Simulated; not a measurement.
# HoTe, a composed functional: a self-consistent calculation at fixed positions

Program: an electronic-structure code (development build), plane waves with its own PAW datasets. The cell is a known structure type with other elements put in, at an estimated volume. It was generated, and needn't be a real material.

## Input

Lengths are in Å, energies in eV and positions fractional. Keys for the starting density, mixing and convergence are left out.

```yaml
crystal:
  lattice:
    - [0.0, 3.039959, 3.039959]
    - [3.039959, 0.0, 3.039959]
    - [3.039959, 3.039959, 0.0]
  atoms:
    - { symbol: Ho, position: [0.0, 0.0, 0.0] }
    - { symbol: Te, position: [0.5, 0.5, 0.5] }
kpoints:
  mp_grid: { grid: [3, 3, 3], shift: [0, 0, 0] }
magnetization:
  spin_polarized: false
scf:
  occupations: { method: gaussian, width: 0.0127 }
hamiltonian:
  pseudopotentials: { kind: paw }
  xc:
    exchange: hjs_pbesol
    correlation: pbesol
    exx: { coeff: 0.348, omega: 0.22 }
basis:
  ecutwfc: 420
```

## Result

The hybrid ran on the mesh above. Its free energy and density were then corrected to a 5×5×5 mesh, by adding the change that a PBEsol run showed between the two meshes.

- Free energy: -18184.3066 eV per cell, -9092.1533 eV per atom (its zero depends on the PAW datasets)
- Valence electrons: 37
- Spin: not polarised

Electrons near each atom are the smooth valence density's integral over a sphere (radii in Å: Ho 1.40, Te 1.40). The spheres may overlap, only waves up to 11 Å⁻¹ are summed, and the values aren't ionic charges.

| Atom | Electrons |
|---|---|
| Ho 1 | 18.86 |
| Te 2 | 14.36 |

Long-wave Fourier components of the smooth valence density, as its integral over the cell times exp(-iG·r), in electrons:

| h k l | d, Å | Re | Im |
|---|---|---|---|
| 0 0 1 | 3.510 | 4.17 | 0.00 |
| 0 1 0 | 3.510 | 4.13 | 0.00 |
| 1 0 0 | 3.510 | 4.13 | 0.00 |
| 1 1 1 | 3.510 | 4.17 | 0.00 |
| 0 1 1 | 3.040 | 23.1 | 0.00 |
| 1 0 1 | 3.040 | 23.1 | 0.00 |
| 1 1 0 | 3.040 | 23.2 | 0.00 |
| 0 1 -1 | 2.150 | 16.7 | 0.00 |
| 1 0 -1 | 2.150 | 16.7 | 0.00 |
| 1 1 2 | 2.150 | 16.8 | 0.00 |
| 1 -1 0 | 2.150 | 16.8 | 0.00 |
| 1 2 1 | 2.150 | 16.7 | 0.00 |
| 2 1 1 | 2.150 | 16.7 | 0.00 |
| 0 1 2 | 1.833 | 3.16 | 0.00 |

A later search on this cell and these settings reached a lower state, so the state above isn't the ground state.
